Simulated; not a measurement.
# Sn2K4Au7, a composed functional: a self-consistent calculation at fixed positions

Program: an electronic-structure code (development build), plane waves with its own PAW datasets. The cell is a known structure type with other elements put in, at an estimated volume. It was generated, and needn't be a real material.

## Input

Lengths are in Å, energies in eV and positions fractional. Keys for the starting density, mixing and convergence are left out.

```yaml
crystal:
  lattice:
    - [6.715894, 0.0, 0.0]
    - [-3.357947, 5.816136, 0.0]
    - [-3.357947, 1.938712, 9.575329]
  atoms:
    - { symbol: Sn, position: [0.4507, 0.5493, 0.3521] }
    - { symbol: Sn, position: [0.5493, 0.4507, 0.6479] }
    - { symbol: K, position: [0.8122, 0.1878, 0.4366] }
    - { symbol: K, position: [0.1878, 0.8122, 0.5634] }
    - { symbol: Au, position: [0.0, 0.0, 0.0] }
    - { symbol: Au, position: [0.7867, 0.2133, 0.7688] }
    - { symbol: Au, position: [0.7867, 0.8046, 0.7688] }
    - { symbol: Au, position: [0.1954, 0.2133, 0.7688] }
    - { symbol: Au, position: [0.2133, 0.7867, 0.2312] }
    - { symbol: Au, position: [0.8046, 0.7867, 0.2312] }
    - { symbol: Au, position: [0.2133, 0.1954, 0.2312] }
    - { symbol: K, position: [0.6848, 0.3152, 0.0544] }
    - { symbol: K, position: [0.3152, 0.6848, 0.9456] }
kpoints:
  mp_grid: { grid: [3, 3, 2], shift: [0.5, 0.5, 0.0] }
magnetization:
  spin_polarized: false
scf:
  occupations: { method: fermi_dirac }
  lower_state_search: "off"
hamiltonian:
  pseudopotentials: { kind: paw }
  xc: { exchange: r2scan, correlation: pbe }
basis:
  ecutwfc: 500
```

## Result

- Free energy: -110382.4320 eV per cell, -8490.9563 eV per atom (its zero depends on the PAW datasets)
- Energy extrapolated to zero smearing: -110382.3806 eV per cell
- Valence electrons: 197
- k-points at the start of the run: 8
- Spin: not polarised

Electrons near each atom are the smooth valence density's integral over a sphere (radii in Å: Sn 1.40, K 1.40, Au 1.40). The spheres may overlap, only waves up to 11 Å⁻¹ are summed, and the values aren't ionic charges.

| Atom | Electrons |
|---|---|
| Sn 1 | 12.44 |
| Sn 2 | 12.44 |
| K 3 | 7.81 |
| K 4 | 7.81 |
| Au 5 | 17.95 |
| Au 6 | 17.94 |
| Au 7 | 17.94 |
| Au 8 | 17.94 |
| Au 9 | 17.94 |
| Au 10 | 17.94 |
| Au 11 | 17.94 |
| K 12 | 7.81 |
| K 13 | 7.81 |

Long-wave Fourier components of the smooth valence density, as its integral over the cell times exp(-iG·r), in electrons:

| h k l | d, Å | Re | Im |
|---|---|---|---|
| 0 0 1 | 9.575 | 15.5 | 0.00 |
| 0 1 0 | 5.700 | 19.9 | 0.00 |
| 1 0 0 | 5.700 | 19.9 | 0.00 |
| 1 -1 -1 | 5.700 | 19.9 | 0.00 |
| 1 0 -1 | 5.391 | 50.7 | 0.00 |
| 1 -1 0 | 5.391 | 50.8 | 0.00 |
| 0 1 1 | 5.391 | 50.7 | 0.00 |
| 0 0 2 | 4.788 | -61.8 | 0.00 |
| 0 1 -1 | 4.520 | -6.24 | 0.00 |
| 1 0 1 | 4.520 | -6.24 | 0.00 |
| 1 -1 -2 | 4.520 | -6.20 | 0.00 |
| 0 1 2 | 4.087 | -0.96 | 0.00 |
| 1 0 -2 | 4.087 | -0.96 | 0.00 |
| 1 -1 1 | 4.087 | -0.97 | 0.00 |

This state isn't known to be the ground state.
